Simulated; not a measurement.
# B6NaSe8, PBE: a self-consistent calculation at fixed positions

Program: an electronic-structure code (development build), plane waves with its own PAW datasets. The cell is a known structure type with other elements put in, then strained and with its atoms displaced. It was generated, and needn't be a real material.

## Input

Lengths are in Å, energies in eV and positions fractional. Keys for the starting density, mixing and convergence are left out.

```yaml
crystal:
  lattice:
    - [4.629973, 2.678596, 3.739313]
    - [-4.570236, 2.714321, 3.640827]
    - [0.060808, -5.300874, 3.624946]
  atoms:
    - { symbol: B, position: [0.370853, 0.555519, 0.221638] }
    - { symbol: B, position: [0.196084, 0.422333, 0.564313] }
    - { symbol: B, position: [0.555033, 0.215324, 0.399303] }
    - { symbol: B, position: [0.602003, 0.45149, 0.751102] }
    - { symbol: B, position: [0.777789, 0.566485, 0.424205] }
    - { symbol: B, position: [0.398764, 0.738655, 0.571061] }
    - { symbol: Na, position: [0.04068, 0.015106, 0.993384] }
    - { symbol: Se, position: [0.800894, 0.368962, 0.078869] }
    - { symbol: Se, position: [0.13038, 0.778563, 0.403863] }
    - { symbol: Se, position: [0.308573, 0.09227, 0.766051] }
    - { symbol: Se, position: [0.249248, 0.640587, 0.855537] }
    - { symbol: Se, position: [0.95371, 0.238258, 0.679997] }
    - { symbol: Se, position: [0.632496, 0.864947, 0.270367] }
    - { symbol: Se, position: [0.237904, 0.247902, 0.300265] }
    - { symbol: Se, position: [0.770866, 0.777614, 0.787054] }
kpoints:
  mp_grid: { grid: [3, 3, 3], shift: [0.5, 0.5, 0.5] }
magnetization:
  spin_polarized: false
scf:
  occupations: { method: fermi_dirac }
  lower_state_search: "off"
hamiltonian:
  pseudopotentials: { kind: paw }
  xc: pbe
basis:
  ecutwfc: 420
```

## Result

- Free energy: -46158.1819 eV per cell, -3077.2121 eV per atom (its zero depends on the PAW datasets)
- Energy extrapolated to zero smearing: -46158.0753 eV per cell
- Valence electrons: 155
- k-points at the start of the run: 14
- Spin: not polarised

Electrons near each atom are the smooth valence density's integral over a sphere (radii in Å: B 1.15, Na 1.40, Se 1.40). The spheres may overlap, only waves up to 11 Å⁻¹ are summed, and the values aren't ionic charges.

| Atom | Electrons |
|---|---|
| B 1 | 2.24 |
| B 2 | 2.60 |
| B 3 | 2.19 |
| B 4 | 2.12 |
| B 5 | 2.12 |
| B 6 | 2.43 |
| Na 7 | 8.69 |
| Se 8 | 14.77 |
| Se 9 | 15.01 |
| Se 10 | 14.94 |
| Se 11 | 14.95 |
| Se 12 | 14.99 |
| Se 13 | 14.77 |
| Se 14 | 15.19 |
| Se 15 | 14.82 |

Long-wave Fourier components of the smooth valence density, as its integral over the cell times exp(-iG·r), in electrons:

| h k l | d, Å | Re | Im |
|---|---|---|---|
| 1 0 0 | 6.526 | 17.6 | -12.9 |
| 0 1 0 | 6.439 | 8.46 | 2.36 |
| 0 0 1 | 6.418 | 2.08 | 9.70 |
| 0 1 -1 | 4.628 | -3.24 | -4.74 |
| 1 -1 0 | 4.599 | 5.72 | 5.81 |
| 1 0 -1 | 4.596 | -3.49 | 2.44 |
| 1 1 0 | 4.568 | -7.59 | -15.7 |
| 1 0 1 | 4.556 | 5.03 | 22.1 |
| 0 1 1 | 4.467 | -6.21 | -1.17 |
| 1 1 -1 | 3.778 | 3.15 | -12.9 |
| 1 -1 1 | 3.773 | -1.69 | 1.16 |
| 1 -1 -1 | 3.705 | -0.60 | -2.69 |
| 1 1 1 | 3.667 | 16.9 | -1.40 |
| 2 0 0 | 3.263 | -38.2 | -4.08 |

This state isn't known to be the ground state.
